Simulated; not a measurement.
# Cl4Bi2Ag2S2, PBE: a self-consistent calculation at fixed positions

Program: an electronic-structure code (development build), plane waves with its own PAW datasets. The cell is strained, with displaced atoms. It was generated, and needn't be a real material.

## Input

Lengths are in Å, energies in eV and positions fractional. Keys for the starting density, mixing and convergence are left out.

```yaml
crystal:
  lattice:
    - [4.069943, 0.049659, 0.026246]
    - [1.949235, -6.798156, 0.077301]
    - [-0.058321, 0.0826, -8.765759]
  atoms:
    - { symbol: Cl, position: [0.361527, 0.313862, 0.444476] }
    - { symbol: Cl, position: [0.67266, 0.690384, 0.93605] }
    - { symbol: Cl, position: [0.651089, 0.705806, 0.555584] }
    - { symbol: Cl, position: [0.318505, 0.298989, 0.058787] }
    - { symbol: Bi, position: [0.317137, 0.411832, 0.738419] }
    - { symbol: Bi, position: [0.725079, 0.574133, 0.244052] }
    - { symbol: Ag, position: [0.973894, 0.003933, 0.502242] }
    - { symbol: Ag, position: [0.970298, 0.985651, 0.011075] }
    - { symbol: S, position: [0.887246, 0.164975, 0.750777] }
    - { symbol: S, position: [0.082366, 0.858426, 0.259556] }
kpoints:
  mp_grid: { grid: [5, 3, 2], shift: [0.0, 0.5, 0.5] }
magnetization:
  spin_polarized: false
scf:
  occupations: { method: fermi_dirac }
  lower_state_search: "off"
hamiltonian:
  pseudopotentials: { kind: paw }
  xc: pbe
basis:
  ecutwfc: 420
```

## Result

- Free energy: -46101.9932 eV per cell, -4610.1993 eV per atom (its zero depends on the PAW datasets)
- Energy extrapolated to zero smearing: -46101.9924 eV per cell
- Valence electrons: 108
- k-points at the start of the run: 15
- Spin: not polarised

Electrons near each atom are the smooth valence density's integral over a sphere (radii in Å: Cl 1.28, Bi 1.40, Ag 1.40, S 1.32). The spheres may overlap, only waves up to 11 Å⁻¹ are summed, and the values aren't ionic charges.

| Atom | Electrons |
|---|---|
| Cl 1 | 6.20 |
| Cl 2 | 6.18 |
| Cl 3 | 6.17 |
| Cl 4 | 6.17 |
| Bi 5 | 12.61 |
| Bi 6 | 12.50 |
| Ag 7 | 18.08 |
| Ag 8 | 17.99 |
| S 9 | 5.38 |
| S 10 | 5.37 |

Long-wave Fourier components of the smooth valence density, as its integral over the cell times exp(-iG·r), in electrons:

| h k l | d, Å | Re | Im |
|---|---|---|---|
| 0 0 1 | 8.764 | -0.98 | -0.82 |
| 0 1 0 | 6.821 | 10.0 | -0.12 |
| 0 1 -1 | 5.433 | -11.4 | 2.82 |
| 0 1 1 | 5.333 | 11.5 | 0.90 |
| 0 0 2 | 4.382 | 16.9 | -4.17 |
| 1 0 0 | 3.926 | 19.7 | 6.58 |
| 1 1 0 | 3.873 | 19.8 | 6.68 |
| 0 1 -2 | 3.719 | 37.5 | 2.76 |
| 0 1 2 | 3.655 | 35.2 | 0.84 |
| 1 0 -1 | 3.593 | -6.97 | 4.48 |
| 1 0 1 | 3.573 | 9.78 | -2.46 |
| 1 1 -1 | 3.566 | 8.53 | -0.60 |
| 1 1 1 | 3.519 | -12.1 | 0.78 |
| 0 2 0 | 3.410 | 21.4 | 3.29 |

This state isn't known to be the ground state.
